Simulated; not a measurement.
# Ta, r2SCAN: a self-consistent calculation at fixed positions

Program: an electronic-structure code (development build), plane waves with its own PAW datasets. The cell matches entry 1541266 of the Crystallography Open Database, at 1.039 times its volume per atom.

## Input

Lengths are in Å, energies in eV and positions fractional. Keys for the starting density, mixing and convergence are left out.

```yaml
crystal:
  lattice:
    - [-1.67249, 1.67249, 1.67249]
    - [1.67249, -1.67249, 1.67249]
    - [1.67249, 1.67249, -1.67249]
  atoms:
    - { symbol: Ta, position: [0.0, 0.0, 0.0] }
kpoints:
  mp_grid: { grid: [7, 7, 7], shift: [0.5, 0.5, 0.5] }
magnetization:
  spin_polarized: false
scf:
  occupations: { method: methfessel_paxton, width: 0.0905 }
  lower_state_search: "off"
hamiltonian:
  pseudopotentials: { kind: paw }
  xc: r2scan
basis:
  ecutwfc: 500
```

## Result

- Free energy: -9944.2899 eV per cell, -9944.2899 eV per atom (its zero depends on the PAW datasets)
- Energy extrapolated to zero smearing: -9944.2901 eV per cell
- Valence electrons: 13
- k-points at the start of the run: 20
- Spin: not polarised

Electrons near each atom are the smooth valence density's integral over a sphere (radii in Å: Ta 1.40). The spheres may overlap, only waves up to 11 Å⁻¹ are summed, and the values aren't ionic charges.

| Atom | Electrons |
|---|---|
| Ta 1 | 11.26 |

Long-wave Fourier components of the smooth valence density, as its integral over the cell times exp(-iG·r), in electrons:

| h k l | d, Å | Re | Im |
|---|---|---|---|
| 0 0 1 | 2.365 | 4.65 | 0.00 |
| 0 1 0 | 2.365 | 4.65 | 0.00 |
| 0 1 -1 | 2.365 | 4.65 | 0.00 |
| 1 0 0 | 2.365 | 4.65 | 0.00 |
| 1 0 -1 | 2.365 | 4.65 | 0.00 |
| 1 -1 0 | 2.365 | 4.65 | 0.00 |
| 1 1 -1 | 1.673 | 2.26 | 0.00 |
| 1 -1 1 | 1.673 | 2.26 | 0.00 |
| 1 -1 -1 | 1.673 | 2.26 | 0.00 |
| 0 1 1 | 1.366 | 1.08 | 0.00 |
| 0 1 -2 | 1.366 | 1.08 | 0.00 |
| 0 2 -1 | 1.366 | 1.08 | 0.00 |
| 1 0 1 | 1.366 | 1.08 | 0.00 |
| 1 0 -2 | 1.366 | 1.08 | 0.00 |

This state isn't known to be the ground state.
